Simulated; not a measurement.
# Ge2Ca4, r2SCAN: a self-consistent calculation at fixed positions

Program: an electronic-structure code (development build), plane waves with its own PAW datasets. The cell is strained, with displaced atoms. It was generated, and needn't be a real material.

## Input

Lengths are in Å, energies in eV and positions fractional. Keys for the starting density, mixing and convergence are left out.

```yaml
crystal:
  lattice:
    - [2.933251, 4.687149, -0.01521]
    - [-2.932778, 4.686876, -0.088358]
    - [0.095251, -0.077863, 7.364907]
  atoms:
    - { symbol: Ge, position: [0.312003, 0.377853, 0.26575] }
    - { symbol: Ge, position: [0.6636, 0.678369, 0.774142] }
    - { symbol: Ca, position: [0.974593, 0.980628, 0.034386] }
    - { symbol: Ca, position: [0.001728, 0.036987, 0.548097] }
    - { symbol: Ca, position: [0.322079, 0.357694, 0.792773] }
    - { symbol: Ca, position: [0.647088, 0.669738, 0.31079] }
kpoints:
  mp_grid: { grid: [4, 4, 3], shift: [0.0, 0.5, 0.5] }
magnetization:
  spin_polarized: false
scf:
  occupations: { method: cold, width: 0.2072 }
  lower_state_search: "off"
hamiltonian:
  pseudopotentials: { kind: paw }
  xc: r2scan
basis:
  ecutwfc: 500
```

## Result

- Free energy: -15895.0346 eV per cell, -2649.1724 eV per atom (its zero depends on the PAW datasets)
- Energy extrapolated to zero smearing: -15895.0354 eV per cell
- Valence electrons: 68
- k-points at the start of the run: 24
- Spin: not polarised

Electrons near each atom are the smooth valence density's integral over a sphere (radii in Å: Ge 1.40, Ca 1.40). The spheres may overlap, only waves up to 11 Å⁻¹ are summed, and the values aren't ionic charges.

| Atom | Electrons |
|---|---|
| Ge 1 | 12.70 |
| Ge 2 | 12.71 |
| Ca 3 | 8.29 |
| Ca 4 | 8.31 |
| Ca 5 | 8.33 |
| Ca 6 | 8.33 |

Long-wave Fourier components of the smooth valence density, as the integral over the cell of the density times exp(-iG·r), in electrons:

| h k l | d, Å | Re | Im |
|---|---|---|---|
| 0 0 1 | 7.362 | -0.06 | 0.94 |
| 1 0 0 | 4.973 | -3.77 | -0.49 |
| 0 1 0 | 4.970 | -7.64 | 2.42 |
| 1 1 0 | 4.686 | -2.86 | 1.30 |
| 0 1 -1 | 4.184 | 7.09 | -1.76 |
| 1 0 1 | 4.140 | -8.48 | -0.02 |
| 1 0 -1 | 4.102 | 9.17 | -0.06 |
| 0 1 1 | 4.058 | -6.16 | 3.70 |
| 1 1 -1 | 3.993 | -9.11 | 6.50 |
| 1 1 1 | 3.915 | 8.70 | 3.18 |
| 0 0 2 | 3.681 | -20.0 | 6.78 |
| 0 1 -2 | 3.006 | 28.0 | 9.68 |
| 1 0 2 | 2.973 | 21.3 | -8.45 |
| 1 0 -2 | 2.944 | 22.9 | 13.7 |

This state isn't known to be the ground state.
